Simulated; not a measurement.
# Au4Pb2P4, PBEsol with spin-orbit coupling: a self-consistent calculation at fixed positions

Program: an electronic-structure code (development build), plane waves with its own PAW datasets. The cell matches entry 1510454 of the Crystallography Open Database, at 1.040 times its volume per atom.

## Input

Lengths are in Å, energies in eV and positions fractional. Keys for the starting density, mixing and convergence are left out.

```yaml
crystal:
  lattice:
    - [3.278754, 0.0, 0.0]
    - [1.639377, -5.760157, 0.0]
    - [0.0, 0.0, -11.365211]
  atoms:
    - { symbol: Au, position: [0.22403, 0.55194, 0.75] }
    - { symbol: Au, position: [0.77597, 0.44806, 0.25] }
    - { symbol: Au, position: [0.0, 0.0, 0.0] }
    - { symbol: Au, position: [0.0, 0.0, 0.5] }
    - { symbol: Pb, position: [0.47665, 0.0467, 0.75] }
    - { symbol: Pb, position: [0.52335, 0.9533, 0.25] }
    - { symbol: P, position: [0.20138, 0.59724, 0.95605] }
    - { symbol: P, position: [0.79862, 0.40276, 0.45605] }
    - { symbol: P, position: [0.79862, 0.40276, 0.04395] }
    - { symbol: P, position: [0.20138, 0.59724, 0.54395] }
kpoints:
  mp_grid: { grid: [6, 3, 2], shift: [0.5, 0.5, 0.5] }
magnetization:
  noncollinear: true
  spin_orbit: true
scf:
  occupations: { method: fermi_dirac }
hamiltonian:
  pseudopotentials: { kind: paw_fr }
  xc: pbesol
basis:
  ecutwfc: 420
```

## Result

- Free energy: -78722.5141 eV per cell, -7872.2514 eV per atom (its zero depends on the PAW datasets)
- Energy extrapolated to zero smearing: -78722.4541 eV per cell
- Valence electrons: 124
- k-points at the start of the run: 9
- Spin: spinor wavefunctions, with every site's spin moment under 0.01 μB

Electrons near each atom are the smooth valence density's integral over a sphere (radii in Å: Au 1.40, Pb 1.40, P 1.39). The spheres may overlap, only waves up to 11 Å⁻¹ are summed, and the values aren't ionic charges.

| Atom | Electrons |
|---|---|
| Au 1 | 17.94 |
| Au 2 | 17.94 |
| Au 3 | 17.90 |
| Au 4 | 17.90 |
| Pb 5 | 11.97 |
| Pb 6 | 11.97 |
| P 7 | 4.93 |
| P 8 | 4.93 |
| P 9 | 4.93 |
| P 10 | 4.93 |

Long-wave Fourier components of the smooth valence density, as its integral over the cell times exp(-iG·r), in electrons:

| h k l | d, Å | Re | Im |
|---|---|---|---|
| 0 1 0 | 5.760 | 11.5 | 0.00 |
| 0 0 2 | 5.683 | -10.3 | 0.00 |
| 0 1 1 | 5.138 | -5.99 | 0.00 |
| 0 1 -1 | 5.138 | 5.99 | 0.00 |
| 0 1 2 | 4.045 | 29.9 | 0.00 |
| 0 1 -2 | 4.045 | 29.9 | 0.00 |
| 0 1 3 | 3.165 | 0.15 | 0.00 |
| 0 1 -3 | 3.165 | -0.15 | 0.00 |
| 1 0 0 | 3.154 | 15.1 | 0.00 |
| 1 1 0 | 3.154 | 15.1 | 0.00 |
| 1 0 1 | 3.039 | 27.3 | 0.00 |
| 1 0 -1 | 3.039 | -27.3 | 0.00 |
| 1 1 1 | 3.039 | -27.3 | 0.00 |
| 1 1 -1 | 3.039 | 27.3 | 0.00 |

This state isn't known to be the ground state.
